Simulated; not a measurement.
# O8Ga2P2, a composed functional: a self-consistent calculation at fixed positions

Program: an electronic-structure code (development build), plane waves with its own PAW datasets. The cell is strained, with displaced atoms. It was generated, and needn't be a real material.

## Input

Lengths are in Å, energies in eV and positions fractional. Keys for the starting density, mixing and convergence are left out.

```yaml
crystal:
  lattice:
    - [3.57627, 3.600052, 0.000996]
    - [3.571478, -3.595242, -0.030503]
    - [0.029041, -0.031114, -6.963187]
  atoms:
    - { symbol: O, position: [0.234086, 0.170591, 0.811666] }
    - { symbol: O, position: [0.779192, 0.827831, 0.319273] }
    - { symbol: O, position: [0.178099, 0.217309, 0.198578] }
    - { symbol: O, position: [0.826868, 0.766619, 0.694618] }
    - { symbol: O, position: [0.616398, 0.258958, 0.037323] }
    - { symbol: O, position: [0.390917, 0.715293, 0.529366] }
    - { symbol: O, position: [0.265951, 0.629487, 0.972501] }
    - { symbol: O, position: [0.736887, 0.388277, 0.467633] }
    - { symbol: Ga, position: [0.180683, 0.809035, 0.764091] }
    - { symbol: Ga, position: [0.803084, 0.189682, 0.257501] }
    - { symbol: P, position: [0.335914, 0.307333, 0.003768] }
    - { symbol: P, position: [0.690503, 0.676226, 0.50128] }
kpoints:
  mp_grid: { grid: [4, 4, 3], shift: [0.5, 0.0, 0.0] }
magnetization:
  spin_polarized: false
scf:
  occupations: { method: cold, width: 0.055 }
  lower_state_search: "off"
hamiltonian:
  pseudopotentials: { kind: paw }
  xc: { exchange: { slater: 0.46, pbe: 0.54 }, correlation: pbe }
basis:
  ecutwfc: 420
```

## Result

- Free energy: -13404.0441 eV per cell, -1117.0037 eV per atom (its zero depends on the PAW datasets)
- Energy extrapolated to zero smearing: -13404.0441 eV per cell
- Valence electrons: 84
- k-points at the start of the run: 24
- Spin: not polarised

Electrons near each atom are the smooth valence density's integral over a sphere (radii in Å: O 0.95, Ga 1.40, P 1.39). The spheres may overlap, only waves up to 11 Å⁻¹ are summed, and the values aren't ionic charges.

| Atom | Electrons |
|---|---|
| O 1 | 5.81 |
| O 2 | 5.88 |
| O 3 | 5.75 |
| O 4 | 5.84 |
| O 5 | 5.97 |
| O 6 | 5.84 |
| O 7 | 5.80 |
| O 8 | 5.95 |
| Ga 9 | 13.00 |
| Ga 10 | 12.98 |
| P 11 | 8.75 |
| P 12 | 9.67 |

Long-wave Fourier components of the smooth valence density, as the integral over the cell of the density times exp(-iG·r), in electrons:

| h k l | d, Å | Re | Im |
|---|---|---|---|
| 0 0 1 | 6.963 | 0.00 | -0.47 |
| 1 0 0 | 5.074 | 2.56 | 0.61 |
| 0 1 0 | 5.067 | 2.89 | 0.45 |
| 0 1 1 | 4.121 | -22.0 | -13.8 |
| 1 0 -1 | 4.101 | -22.9 | -17.3 |
| 1 0 1 | 4.100 | 22.3 | -15.6 |
| 0 1 -1 | 4.074 | 25.2 | -12.8 |
| 1 -1 0 | 3.598 | -2.78 | -1.95 |
| 1 1 0 | 3.574 | 15.4 | 1.07 |
| 0 0 2 | 3.481 | -11.3 | 3.17 |
| 1 -1 -1 | 3.208 | -16.9 | -2.43 |
| 1 1 1 | 3.190 | 0.64 | 10.0 |
| 1 -1 1 | 3.185 | 13.5 | -1.19 |
| 1 1 -1 | 3.169 | 0.76 | 11.1 |

This state isn't known to be the ground state.
